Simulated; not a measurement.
# Cu2Sn2Ce2, a composed functional: a self-consistent calculation at fixed positions

Program: an electronic-structure code (development build), plane waves with its own PAW datasets. The cell is a crystal's, with a point defect. It was generated, and needn't be a real material.

## Input

Lengths are in Å, energies in eV and positions fractional. Keys for the starting density, mixing and convergence are left out.

```yaml
crystal:
  lattice:
    - [2.382072, 4.108511, -0.000869]
    - [-2.327502, 4.077004, -0.010068]
    - [0.015786, -0.010837, 8.050082]
  atoms:
    - { symbol: Cu, position: [0.31546, 0.326209, 0.220987] }
    - { symbol: Sn, position: [0.684134, 0.582015, 0.753438] }
    - { symbol: Ce, position: [0.98723, 0.948143, 0.004286] }
    - { symbol: Ce, position: [0.019982, 0.022263, 0.519641] }
    - { symbol: Cu, position: [0.309716, 0.348269, 0.739489] }
    - { symbol: Sn, position: [0.6028, 0.660075, 0.189532] }
kpoints:
  mp_grid: { grid: [5, 5, 3], shift: [0.5, 0.5, 0.5] }
magnetization:
  spin_polarized: false
scf:
  occupations: { method: cold, width: 0.0106 }
  lower_state_search: standard
hamiltonian:
  pseudopotentials: { kind: paw }
  xc: { exchange: r2scan, correlation: pbe }
basis:
  ecutwfc: 500
```

## Result

- Free energy: -38516.5135 eV per cell, -6419.4189 eV per atom (its zero depends on the PAW datasets)
- Energy extrapolated to zero smearing: -38516.5135 eV per cell
- Valence electrons: 90
- k-points at the start of the run: 38
- Spin: not polarised

Electrons near each atom are the smooth valence density's integral over a sphere (radii in Å: Cu 1.40, Sn 1.40, Ce 1.40). The spheres may overlap, only waves up to 11 Å⁻¹ are summed, and the values aren't ionic charges.

| Atom | Electrons |
|---|---|
| Cu 1 | 18.40 |
| Sn 2 | 12.44 |
| Ce 3 | 9.29 |
| Ce 4 | 9.20 |
| Cu 5 | 18.47 |
| Sn 6 | 12.39 |

Long-wave Fourier components of the smooth valence density, as its integral over the cell times exp(-iG·r), in electrons:

| h k l | d, Å | Re | Im |
|---|---|---|---|
| 0 0 1 | 8.050 | 7.24 | 2.18 |
| 1 0 0 | 4.106 | -11.3 | -15.0 |
| 1 1 0 | 4.093 | -8.27 | 6.87 |
| 0 1 0 | 4.059 | -18.3 | -12.9 |
| 0 0 2 | 4.025 | -35.6 | -16.6 |
| 1 0 1 | 3.660 | -6.47 | 6.12 |
| 1 0 -1 | 3.654 | -0.66 | -2.42 |
| 1 1 -1 | 3.652 | -1.59 | 0.08 |
| 1 1 1 | 3.644 | -1.91 | 3.07 |
| 0 1 -1 | 3.631 | -4.93 | 9.05 |
| 0 1 1 | 3.617 | -0.87 | -0.78 |
| 1 0 2 | 2.877 | 22.7 | 20.3 |
| 1 1 -2 | 2.874 | 24.8 | -11.6 |
| 1 0 -2 | 2.871 | 29.8 | 8.99 |

This state isn't known to be the ground state.
